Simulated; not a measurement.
# TiF3, PBE +U: a self-consistent calculation at fixed positions

Program: an electronic-structure code (development build), plane waves with its own PAW datasets. The cell is a known structure type with other elements put in, at an estimated volume. It was generated, and needn't be a real material.

## Input

Lengths are in Å, energies in eV and positions fractional. Keys for the starting density, mixing and convergence are left out.

```yaml
crystal:
  lattice:
    - [3.97931856, 0.0, 0.0]
    - [0.0, 3.97931856, 0.0]
    - [0.0, 0.0, 3.97931856]
  atoms:
    - { symbol: Ti, position: [0.0, 0.0, 0.0], spin: 1.0 }
    - { symbol: F, position: [0.5, 0.0, 0.0] }
    - { symbol: F, position: [0.0, 0.5, 0.0] }
    - { symbol: F, position: [0.0, 0.0, 0.5] }
kpoints:
  mp_grid: { grid: [5, 5, 5], shift: [0.0, 0.0, 0.0] }
magnetization:
  spin_polarized: true
scf:
  occupations: { method: gaussian, width: 0.0984 }
hamiltonian:
  pseudopotentials: { kind: paw }
  xc: pbe
  hubbard:
    sites: [{ species: Ti, l: d, u_eff: 2.25 }]
    projectors: all-electron-ortho-atomic
basis:
  ecutwfc: 420
```

## Result

- Free energy: -4928.3997 eV per cell, -1232.0999 eV per atom (its zero depends on the PAW datasets)
- Energy extrapolated to zero smearing: -4928.3997 eV per cell
- Valence electrons: 33
- k-points at the start of the run: 63 (the crystal's symmetry wasn't imposed)
- Spin: collinear
- Total spin moment of the cell: about 1.0 μB

Electrons near each atom are the smooth valence density's integral over a sphere (radii in Å: Ti 1.40, F 0.96). The spheres may overlap, only waves up to 11 Å⁻¹ are summed, and the values aren't ionic charges. The spin moments are the program's own, from other spheres that don't overlap.

| Atom | Electrons | Spin moment, μB |
|---|---|---|
| Ti 1 | 11.34 | 0.73 |
| F 2 | 6.75 | 0.00 |
| F 3 | 6.76 | 0.02 |
| F 4 | 6.75 | 0.00 |

Eigenvalues of the Hubbard occupation matrices (spin up; spin down):

- Ti 1 3d: 0.09 0.10 0.17 0.18 0.98; 0.07 0.08 0.09 0.16 0.17

Long-wave Fourier components of the smooth valence density, as its integral over the cell times exp(-iG·r), in electrons:

| h k l | d, Å | Re | Im |
|---|---|---|---|
| 0 0 1 | 3.979 | 14.6 | 0.00 |
| 0 1 0 | 3.979 | 14.5 | 0.00 |
| 1 0 0 | 3.979 | 14.6 | 0.00 |
| 0 1 1 | 2.814 | 1.48 | 0.00 |
| 0 1 -1 | 2.814 | 1.48 | 0.00 |
| 1 0 1 | 2.814 | 1.40 | 0.00 |
| 1 0 -1 | 2.814 | 1.64 | 0.00 |
| 1 1 0 | 2.814 | 1.48 | 0.00 |
| 1 -1 0 | 2.814 | 1.48 | 0.00 |
| 1 1 1 | 2.297 | -8.10 | 0.00 |
| 1 1 -1 | 2.297 | -7.97 | 0.00 |
| 1 -1 1 | 2.297 | -8.10 | 0.00 |
| 1 -1 -1 | 2.297 | -7.97 | 0.00 |
| 0 0 2 | 1.990 | 16.9 | 0.00 |

This state isn't known to be the ground state.
